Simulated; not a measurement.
# Sn2Mn6N2, PBE: a self-consistent calculation at fixed positions

Program: an electronic-structure code (development build), plane waves with its own PAW datasets. The cell is disordered. It was generated, and needn't be a real material.

## Input

Lengths are in Å, energies in eV and positions fractional. Keys for the starting density, mixing and convergence are left out.

```yaml
crystal:
  lattice:
    - [4.578313, 0.029083, -0.486034]
    - [1.107481, 5.848715, 0.957737]
    - [-0.147696, 0.588891, 5.196385]
  atoms:
    - { symbol: Sn, position: [0.131888, 0.896456, 0.138638] }
    - { symbol: Sn, position: [0.51901, 0.980874, 0.47159] }
    - { symbol: Mn, position: [0.706504, 0.237122, 0.741832] }
    - { symbol: Mn, position: [0.791439, 0.629223, 0.353809] }
    - { symbol: Mn, position: [0.411147, 0.675178, 0.861016] }
    - { symbol: Mn, position: [0.820419, 0.25171, 0.223438] }
    - { symbol: Mn, position: [0.21502, 0.302096, 0.915224] }
    - { symbol: Mn, position: [0.322672, 0.454244, 0.319156] }
    - { symbol: "N", position: [0.028605, 0.833164, 0.546562] }
    - { symbol: "N", position: [0.684736, 0.895637, 0.975274] }
kpoints:
  mp_grid: { grid: [4, 3, 4], shift: [0.0, 0.5, 0.0] }
magnetization:
  spin_polarized: false
scf:
  occupations: { method: fermi_dirac }
  lower_state_search: "off"
hamiltonian:
  pseudopotentials: { kind: paw }
  xc: pbe
basis:
  ecutwfc: 420
```

## Result

- Free energy: -36198.9498 eV per cell, -3619.8950 eV per atom (its zero depends on the PAW datasets)
- Energy extrapolated to zero smearing: -36198.6607 eV per cell
- Valence electrons: 128
- k-points at the start of the run: 26
- Spin: not polarised

Electrons near each atom are the smooth valence density's integral over a sphere (radii in Å: Sn 1.40, Mn 1.40, N 1.02). The spheres may overlap, only waves up to 11 Å⁻¹ are summed, and the values aren't ionic charges.

| Atom | Electrons |
|---|---|
| Sn 1 | 12.91 |
| Sn 2 | 12.68 |
| Mn 3 | 14.70 |
| Mn 4 | 14.79 |
| Mn 5 | 14.68 |
| Mn 6 | 14.65 |
| Mn 7 | 14.51 |
| Mn 8 | 14.71 |
| N 9 | 4.70 |
| N 10 | 4.74 |

Long-wave Fourier components of the smooth valence density, as its integral over the cell times exp(-iG·r), in electrons:

| h k l | d, Å | Re | Im |
|---|---|---|---|
| 0 1 0 | 5.682 | -4.85 | -6.49 |
| 0 0 1 | 4.961 | 4.02 | -13.9 |
| 1 0 0 | 4.456 | -9.11 | 1.90 |
| 0 1 1 | 4.431 | 4.64 | -1.23 |
| 1 1 0 | 3.944 | 10.8 | 3.24 |
| 1 0 -1 | 3.673 | 1.96 | -2.17 |
| 0 1 -1 | 3.292 | -4.66 | -11.0 |
| 1 -1 0 | 3.188 | -4.69 | 11.0 |
| 1 1 1 | 3.145 | 9.93 | -3.39 |
| 1 -1 -1 | 3.139 | 18.2 | 20.3 |
| 1 0 1 | 3.045 | 8.02 | -27.7 |
| 1 1 -1 | 3.033 | 12.3 | -9.81 |
| 0 2 1 | 2.849 | -12.1 | -11.8 |
| 0 2 0 | 2.841 | -17.2 | 7.22 |

This state isn't known to be the ground state.
